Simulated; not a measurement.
# Br6Tl4Sn2, PBE: a self-consistent calculation at fixed positions

Program: an electronic-structure code (development build), plane waves with its own PAW datasets. The cell is a known structure type with other elements put in, at an estimated volume. It was generated, and needn't be a real material.

## Input

Lengths are in Å, energies in eV and positions fractional. Keys for the starting density, mixing and convergence are left out.

```yaml
crystal:
  lattice:
    - [0.0, 4.099849, 0.0]
    - [12.317181, -2.049925, 0.0]
    - [0.55609, 0.0, -7.873389]
  atoms:
    - { symbol: Br, position: [0.087, 0.174, 0.9884] }
    - { symbol: Br, position: [0.913, 0.826, 0.0116] }
    - { symbol: Tl, position: [0.5059, 0.0118, 0.7475] }
    - { symbol: Tl, position: [0.4941, 0.9882, 0.2525] }
    - { symbol: Tl, position: [0.3364, 0.6728, 0.7875] }
    - { symbol: Tl, position: [0.6636, 0.3272, 0.2125] }
    - { symbol: Sn, position: [0.1491, 0.2982, 0.7188] }
    - { symbol: Sn, position: [0.8509, 0.7018, 0.2812] }
    - { symbol: Br, position: [0.0894, 0.1788, 0.472] }
    - { symbol: Br, position: [0.9106, 0.8212, 0.528] }
    - { symbol: Br, position: [0.7141, 0.4282, 0.712] }
    - { symbol: Br, position: [0.2859, 0.5718, 0.288] }
kpoints:
  mp_grid: { grid: [5, 2, 3], shift: [0.5, 0.5, 0.0] }
magnetization:
  spin_polarized: false
scf:
  occupations: { method: fermi_dirac, width: 0.012 }
  lower_state_search: "off"
hamiltonian:
  pseudopotentials: { kind: paw }
  xc: pbe
basis:
  ecutwfc: 420
```

## Result

- Free energy: -74526.8356 eV per cell, -6210.5696 eV per atom (its zero depends on the PAW datasets)
- Energy extrapolated to zero smearing: -74526.8315 eV per cell
- Valence electrons: 122
- k-points at the start of the run: 15
- Spin: not polarised

Electrons near each atom are the smooth valence density's integral over a sphere (radii in Å: Br 1.40, Tl 1.40, Sn 1.40). The spheres may overlap, only waves up to 11 Å⁻¹ are summed, and the values aren't ionic charges.

| Atom | Electrons |
|---|---|
| Br 1 | 6.12 |
| Br 2 | 6.12 |
| Tl 3 | 11.14 |
| Tl 4 | 11.14 |
| Tl 5 | 11.14 |
| Tl 6 | 11.14 |
| Sn 7 | 12.37 |
| Sn 8 | 12.37 |
| Br 9 | 6.12 |
| Br 10 | 6.12 |
| Br 11 | 6.17 |
| Br 12 | 6.17 |

Long-wave Fourier components of the smooth valence density, as its integral over the cell times exp(-iG·r), in electrons:

| h k l | d, Å | Re | Im |
|---|---|---|---|
| 0 1 0 | 12.287 | 5.08 | 0.00 |
| 0 0 1 | 7.873 | -2.62 | 0.00 |
| 0 1 1 | 6.852 | 10.7 | 0.00 |
| 0 1 -1 | 6.427 | -7.52 | 0.00 |
| 0 2 0 | 6.143 | -16.9 | 0.00 |
| 0 2 1 | 5.018 | -2.42 | 0.00 |
| 0 2 -1 | 4.686 | 1.32 | 0.00 |
| 0 3 0 | 4.096 | 32.0 | 0.00 |
| 1 -1 0 | 4.044 | -2.32 | 0.00 |
| 1 0 0 | 4.044 | -2.32 | 0.00 |
| 0 0 2 | 3.937 | -42.5 | 0.00 |
| 0 1 2 | 3.828 | -3.00 | 0.00 |
| 0 3 1 | 3.743 | 2.75 | 0.00 |
| 0 1 -2 | 3.675 | 20.4 | 0.00 |

This state isn't known to be the ground state.
